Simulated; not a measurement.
# FO, a composed functional: a self-consistent calculation at fixed positions

Program: an electronic-structure code (development build), plane waves with its own PAW datasets. The system is an isolated atom, molecule or cluster in a periodic box.

## Input

Lengths are in Å, energies in eV and positions fractional. Keys for the starting density, mixing and convergence are left out.

```yaml
crystal:
  lattice:
    - [11.270193, 0.0, 0.0]
    - [0.0, 9.597645, 0.0]
    - [0.0, 0.0, 10.687515]
  atoms:
    - { symbol: F, position: [0.469249, 0.496427, 0.666946] }
    - { symbol: O, position: [0.360465, 0.52199, 0.712998] }
kpoints:
  mp_grid: { grid: [1, 1, 1], shift: [0.0, 0.0, 0.0] }
magnetization:
  spin_polarized: false
scf:
  occupations: { method: fermi_dirac, width: 0.1463 }
  lower_state_search: "off"
hamiltonian:
  pseudopotentials: { kind: paw }
  xc: { exchange: r2scan, correlation: pbesol }
basis:
  ecutwfc: 500
```

## Result

- Free energy: -1373.7287 eV per cell, -686.8643 eV per atom (its zero depends on the PAW datasets)
- Energy extrapolated to zero smearing: -1373.5641 eV per cell
- Valence electrons: 13
- k-points at the start of the run: 1
- Spin: not polarised

Electrons near each atom are the smooth valence density's integral over a sphere (radii in Å: F 0.96, O 0.95). The spheres may overlap, only waves up to 11 Å⁻¹ are summed, and the values aren't ionic charges.

| Atom | Electrons |
|---|---|
| F 1 | 6.76 |
| O 2 | 5.53 |

Long-wave Fourier components of the smooth valence density, as its integral over the cell times exp(-iG·r), in electrons:

| h k l | d, Å | Re | Im |
|---|---|---|---|
| 1 0 0 | 11.270 | -10.4 | -5.84 |
| 0 0 1 | 10.688 | -4.74 | 11.6 |
| 0 1 0 | 9.598 | -12.5 | 0.65 |
| 1 0 1 | 7.755 | 9.47 | -7.56 |
| 1 0 -1 | 7.755 | -1.29 | 10.9 |
| 1 1 0 | 7.307 | 10.7 | 5.23 |
| 1 -1 0 | 7.307 | 9.51 | 5.94 |
| 0 1 1 | 7.141 | 3.95 | -11.3 |
| 0 1 -1 | 7.141 | 5.20 | 11.1 |
| 1 1 1 | 6.032 | -8.88 | 7.89 |
| 1 1 -1 | 6.032 | 0.72 | -11.0 |
| 1 -1 1 | 6.032 | -9.34 | 6.72 |
| 1 -1 -1 | 6.032 | 1.66 | -9.97 |
| 2 0 0 | 5.635 | 4.93 | 7.76 |

This state isn't known to be the ground state.
